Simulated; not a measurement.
# Fe2O4Tl2, RPBE: a self-consistent calculation at fixed positions

Program: an electronic-structure code (development build), plane waves with its own PAW datasets. The cell is strained, with displaced atoms. It was generated, and needn't be a real material.

## Input

Lengths are in Å, energies in eV and positions fractional. Keys for the starting density, mixing and convergence are left out.

```yaml
crystal:
  lattice:
    - [5.54764, -0.015436, 0.130863]
    - [-2.787188, 4.666772, -0.110607]
    - [0.123791, -3.151826, 4.924798]
  atoms:
    - { symbol: Fe, position: [0.378464, 0.758502, 0.124639] }
    - { symbol: Fe, position: [0.61961, 0.239895, 0.870496] }
    - { symbol: O, position: [0.515656, 0.015816, 0.499667] }
    - { symbol: O, position: [0.507057, 0.009761, 0.985405] }
    - { symbol: O, position: [0.00459, 0.493517, 0.993984] }
    - { symbol: O, position: [0.520065, 0.528136, 0.999968] }
    - { symbol: Tl, position: [0.115946, 0.251872, 0.367973] }
    - { symbol: Tl, position: [0.880913, 0.748551, 0.627133] }
kpoints:
  mp_grid: { grid: [4, 5, 4], shift: [0.5, 0.5, 0.5] }
magnetization:
  spin_polarized: false
scf:
  occupations: { method: fermi_dirac }
  lower_state_search: "off"
hamiltonian:
  pseudopotentials: { kind: paw }
  xc: rpbe
basis:
  ecutwfc: 420
```

## Result

- Free energy: -34160.9324 eV per cell, -4270.1165 eV per atom (its zero depends on the PAW datasets)
- Energy extrapolated to zero smearing: -34160.8238 eV per cell
- Valence electrons: 82
- k-points at the start of the run: 40
- Spin: not polarised

Electrons near each atom are the smooth valence density's integral over a sphere (radii in Å: Fe 1.40, O 0.95, Tl 1.40). The spheres may overlap, only waves up to 11 Å⁻¹ are summed, and the values aren't ionic charges.

| Atom | Electrons |
|---|---|
| Fe 1 | 17.84 |
| Fe 2 | 18.33 |
| O 3 | 5.65 |
| O 4 | 5.93 |
| O 5 | 5.75 |
| O 6 | 5.79 |
| Tl 7 | 11.15 |
| Tl 8 | 11.15 |

Long-wave Fourier components of the smooth valence density, as its integral over the cell times exp(-iG·r), in electrons:

| h k l | d, Å | Re | Im |
|---|---|---|---|
| 0 0 1 | 4.890 | 16.4 | 0.76 |
| 1 0 0 | 4.563 | -16.1 | 1.28 |
| 1 -1 0 | 4.474 | -17.6 | 0.67 |
| 0 1 -1 | 4.464 | -14.9 | 0.61 |
| 1 -1 1 | 4.096 | 1.15 | -0.07 |
| 1 0 -1 | 3.934 | -0.60 | 0.47 |
| 0 1 0 | 3.899 | 1.35 | -0.12 |
| 1 0 1 | 2.948 | -35.8 | -0.86 |
| 0 1 -2 | 2.908 | -35.6 | 0.41 |
| 1 -1 -1 | 2.840 | -34.8 | 1.37 |
| 2 -1 0 | 2.772 | 34.1 | 0.63 |
| 1 -2 1 | 2.715 | 33.6 | -0.96 |
| 1 1 -1 | 2.704 | 33.3 | -1.31 |
| 1 -1 2 | 2.558 | -2.43 | -0.56 |

This state isn't known to be the ground state.
